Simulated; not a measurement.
# Tl6Sm2, r2SCAN: a self-consistent calculation at fixed positions

Program: an electronic-structure code (development build), plane waves with its own PAW datasets. The cell matches entry 1527290 of the Crystallography Open Database, at 0.993 times its volume per atom.

## Input

Lengths are in Å, energies in eV and positions fractional. Keys for the starting density, mixing and convergence are left out.

```yaml
crystal:
  lattice:
    - [4.70177358, 0.0, 4.70177358]
    - [0.0, 4.70177358, 0.0]
    - [4.70177358, 0.0, -4.70177358]
  atoms:
    - { symbol: Tl, position: [0.25, 0.5, 0.75] }
    - { symbol: Tl, position: [0.75, 0.5, 0.25] }
    - { symbol: Tl, position: [0.0, 0.0, 0.5] }
    - { symbol: Tl, position: [0.5, 0.0, 0.0] }
    - { symbol: Tl, position: [0.25, 0.5, 0.25] }
    - { symbol: Tl, position: [0.75, 0.5, 0.75] }
    - { symbol: Sm, position: [0.0, 0.0, 0.0], spin: 5.0 }
    - { symbol: Sm, position: [0.5, 0.0, 0.5], spin: 5.0 }
kpoints:
  mp_grid: { grid: [3, 4, 3], shift: [0.5, 0.5, 0.5] }
magnetization:
  spin_polarized: true
scf:
  occupations: { method: cold, width: 0.0656 }
hamiltonian:
  pseudopotentials: { kind: paw }
  xc: r2scan
basis:
  ecutwfc: 500
```

## Result

- Free energy: -85270.6120 eV per cell, -10658.8265 eV per atom (its zero depends on the PAW datasets)
- Energy extrapolated to zero smearing: -85270.6117 eV per cell
- Valence electrons: 110
- k-points at the start of the run: 18 (the crystal's symmetry wasn't imposed)
- Spin: collinear
- Total spin moment of the cell: about 11.6 μB

Electrons near each atom are the smooth valence density's integral over a sphere (radii in Å: Tl 1.40, Sm 1.40). The spheres may overlap, only waves up to 11 Å⁻¹ are summed, and the values aren't ionic charges. The spin moments are the program's own, from other spheres that don't overlap.

| Atom | Electrons | Spin moment, μB |
|---|---|---|
| Tl 1 | 11.36 | 0.00 |
| Tl 2 | 11.36 | 0.00 |
| Tl 3 | 11.37 | 0.01 |
| Tl 4 | 11.37 | 0.01 |
| Tl 5 | 11.36 | 0.00 |
| Tl 6 | 11.36 | 0.00 |
| Sm 7 | 13.76 | 5.66 |
| Sm 8 | 13.76 | 5.66 |

Long-wave Fourier components of the smooth valence density, as its integral over the cell times exp(-iG·r), in electrons:

| h k l | d, Å | Re | Im |
|---|---|---|---|
| 0 1 0 | 4.702 | 4.42 | 0.00 |
| 1 0 1 | 4.702 | 4.45 | 0.00 |
| 1 0 -1 | 4.702 | 4.45 | 0.00 |
| 0 0 2 | 3.325 | 3.61 | 0.00 |
| 1 1 1 | 3.325 | 3.56 | 0.00 |
| 1 1 -1 | 3.325 | 3.56 | 0.00 |
| 1 -1 1 | 3.325 | 3.56 | 0.00 |
| 1 -1 -1 | 3.325 | 3.56 | 0.00 |
| 2 0 0 | 3.325 | 3.61 | 0.00 |
| 0 1 2 | 2.715 | 52.5 | 0.00 |
| 0 1 -2 | 2.715 | 52.5 | 0.00 |
| 2 1 0 | 2.715 | 52.5 | 0.00 |
| 2 -1 0 | 2.715 | 52.5 | 0.00 |
| 0 2 0 | 2.351 | 43.5 | 0.00 |

A later search on this cell and these settings reached a state 5.7 meV per atom lower, so the state above isn't the ground state. An open f shell has many self-consistent states, and a run often ends in a higher one.
